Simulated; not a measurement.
# Zn8Ag8, PBE: a self-consistent calculation at fixed positions

Program: an electronic-structure code (development build), plane waves with its own PAW datasets. The cell is a slab in vacuum. It was generated, and needn't be a real material.

## Input

Lengths are in Å, energies in eV and positions fractional. Keys for the starting density, mixing and convergence are left out.

```yaml
crystal:
  lattice:
    - [3.07186, 0.0, 0.0]
    - [0.136018, 4.136864, 0.0]
    - [0.0, 0.0, 32.58915618]
  atoms:
    - { symbol: Zn, position: [0.48459, 0.231686, 0.26429844] }
    - { symbol: Zn, position: [0.430972, 0.830846, 0.33100987] }
    - { symbol: Zn, position: [0.509599, 0.332843, 0.40239166] }
    - { symbol: Zn, position: [0.491556, 0.85091, 0.46629409] }
    - { symbol: Zn, position: [0.458371, 0.42966, 0.53801905] }
    - { symbol: Zn, position: [0.403136, 0.96328, 0.60046695] }
    - { symbol: Zn, position: [0.516065, 0.478171, 0.66305709] }
    - { symbol: Zn, position: [0.500367, 0.036661, 0.73414036] }
    - { symbol: Ag, position: [0.928764, 0.798009, 0.26082296] }
    - { symbol: Ag, position: [0.971439, 0.294641, 0.33167884] }
    - { symbol: Ag, position: [0.96453, 0.836849, 0.39355617] }
    - { symbol: Ag, position: [0.017279, 0.355138, 0.46267555] }
    - { symbol: Ag, position: [0.008072, 0.922313, 0.5343542] }
    - { symbol: Ag, position: [0.943598, 0.435864, 0.60270952] }
    - { symbol: Ag, position: [0.956022, 0.977338, 0.66975585] }
    - { symbol: Ag, position: [0.926369, 0.539855, 0.73917705] }
kpoints:
  mp_grid: { grid: [6, 4, 1], shift: [0.5, 0.5, 0.0] }
magnetization:
  spin_polarized: false
scf:
  occupations: { method: fermi_dirac, width: 0.0128 }
  lower_state_search: "off"
hamiltonian:
  pseudopotentials: { kind: paw }
  xc: pbe
efield:
  axis: 3
  dipole_correction: true
  amplitude: -0.027
basis:
  ecutwfc: 420
```

## Result

- Free energy: -87272.6055 eV per cell, -5454.5378 eV per atom (its zero depends on the PAW datasets)
- Energy extrapolated to zero smearing: -87272.6036 eV per cell
- Valence electrons: 248
- k-points at the start of the run: 12
- Spin: not polarised

Electrons near each atom are the smooth valence density's integral over a sphere (radii in Å: Zn 1.40, Ag 1.40). The spheres may overlap, only waves up to 11 Å⁻¹ are summed, and the values aren't ionic charges.

| Atom | Electrons |
|---|---|
| Zn 1 | 11.53 |
| Zn 2 | 11.66 |
| Zn 3 | 11.63 |
| Zn 4 | 11.48 |
| Zn 5 | 11.53 |
| Zn 6 | 11.62 |
| Zn 7 | 11.61 |
| Zn 8 | 11.42 |
| Ag 9 | 18.25 |
| Ag 10 | 18.36 |
| Ag 11 | 18.41 |
| Ag 12 | 18.40 |
| Ag 13 | 18.38 |
| Ag 14 | 18.50 |
| Ag 15 | 18.40 |
| Ag 16 | 18.17 |

Long-wave Fourier components of the smooth valence density, as its integral over the cell times exp(-iG·r), in electrons:

| h k l | d, Å | Re | Im |
|---|---|---|---|
| 0 0 1 | 32.589 | -145 | -0.35 |
| 0 0 2 | 16.295 | -19.6 | -0.34 |
| 0 0 3 | 10.863 | 48.0 | 1.14 |
| 0 0 4 | 8.147 | 15.0 | -0.91 |
| 0 0 5 | 6.518 | -19.7 | 0.18 |
| 0 0 6 | 5.431 | -22.9 | 0.29 |
| 0 0 7 | 4.656 | 14.5 | -0.70 |
| 0 1 0 | 4.137 | 5.98 | 0.68 |
| 0 1 1 | 4.104 | -1.66 | -6.29 |
| 0 1 -1 | 4.104 | -3.69 | 12.8 |
| 0 0 8 | 4.074 | 22.0 | 0.90 |
| 0 1 2 | 4.010 | -3.02 | -3.96 |
| 0 1 -2 | 4.010 | -4.36 | -6.61 |
| 0 1 3 | 3.866 | 4.69 | 4.91 |

This state isn't known to be the ground state.
